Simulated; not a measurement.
# S7RbP2In, r2SCAN: a self-consistent calculation at fixed positions

Program: an electronic-structure code (development build), plane waves with its own PAW datasets. The cell is a known structure type with other elements put in, at an estimated volume, with no exact symmetry. It was generated, and needn't be a real material.

## Input

Lengths are in Å, energies in eV and positions fractional. Keys for the starting density, mixing and convergence are left out.

```yaml
crystal:
  lattice:
    - [4.66654817, 5.29533229, -0.07612726]
    - [4.59432769, -5.23193545, -0.05590995]
    - [1.12880961, 0.01973588, -6.42649681]
  atoms:
    - { symbol: S, position: [0.707976, 0.630292, 0.306087] }
    - { symbol: S, position: [0.371391, 0.286645, 0.714979] }
    - { symbol: S, position: [0.887237, 0.523432, 0.80086] }
    - { symbol: S, position: [0.482525, 0.099685, 0.182746] }
    - { symbol: Rb, position: [0.923194, 0.087316, 0.494954] }
    - { symbol: P, position: [0.953692, 0.637369, 0.088884] }
    - { symbol: P, position: [0.357526, 0.047087, 0.921247] }
    - { symbol: In, position: [0.502015, 0.502181, 0.99167] }
    - { symbol: S, position: [0.023979, 0.966458, 0.987711] }
    - { symbol: S, position: [0.168594, 0.520336, 0.249887] }
    - { symbol: S, position: [0.479869, 0.826106, 0.740563] }
kpoints:
  mp_grid: { grid: [3, 3, 3], shift: [0.0, 0.0, 0.0] }
magnetization:
  spin_polarized: false
scf:
  occupations: { method: fermi_dirac, width: 0.1007 }
  lower_state_search: "off"
hamiltonian:
  pseudopotentials: { kind: paw }
  xc: r2scan
basis:
  ecutwfc: 500
```

## Result

- Free energy: -16754.7562 eV per cell, -1523.1597 eV per atom (its zero depends on the PAW datasets)
- Energy extrapolated to zero smearing: -16754.7561 eV per cell
- Valence electrons: 74
- k-points at the start of the run: 14
- Spin: not polarised

Electrons near each atom are the smooth valence density's integral over a sphere (radii in Å: S 1.32, Rb 1.40, P 1.39, In 1.40). The spheres may overlap, only waves up to 11 Å⁻¹ are summed, and the values aren't ionic charges.

| Atom | Electrons |
|---|---|
| S 1 | 5.32 |
| S 2 | 5.46 |
| S 3 | 5.21 |
| S 4 | 5.33 |
| Rb 5 | 7.44 |
| P 6 | 4.91 |
| P 7 | 5.09 |
| In 8 | 11.19 |
| S 9 | 5.25 |
| S 10 | 5.29 |
| S 11 | 5.23 |

Long-wave Fourier components of the smooth valence density, as its integral over the cell times exp(-iG·r), in electrons:

| h k l | d, Å | Re | Im |
|---|---|---|---|
| 1 0 0 | 6.927 | -7.05 | -0.23 |
| 0 1 0 | 6.840 | -7.09 | 0.94 |
| 0 0 1 | 6.410 | 16.0 | 0.93 |
| 1 -1 0 | 5.263 | 11.6 | -5.70 |
| 1 0 1 | 5.086 | -7.73 | -9.24 |
| 0 1 1 | 5.037 | -6.79 | 7.38 |
| 1 1 0 | 4.549 | 0.18 | -0.75 |
| 1 0 -1 | 4.398 | -11.9 | -0.64 |
| 0 1 -1 | 4.384 | -11.0 | 1.19 |
| 1 1 1 | 4.088 | 8.37 | 1.69 |
| 1 -1 1 | 4.075 | 5.16 | -10.3 |
| 1 -1 -1 | 4.061 | 3.80 | -12.4 |
| 2 0 0 | 3.464 | 17.5 | 9.51 |
| 1 1 -1 | 3.420 | -2.07 | 0.26 |

This state isn't known to be the ground state.
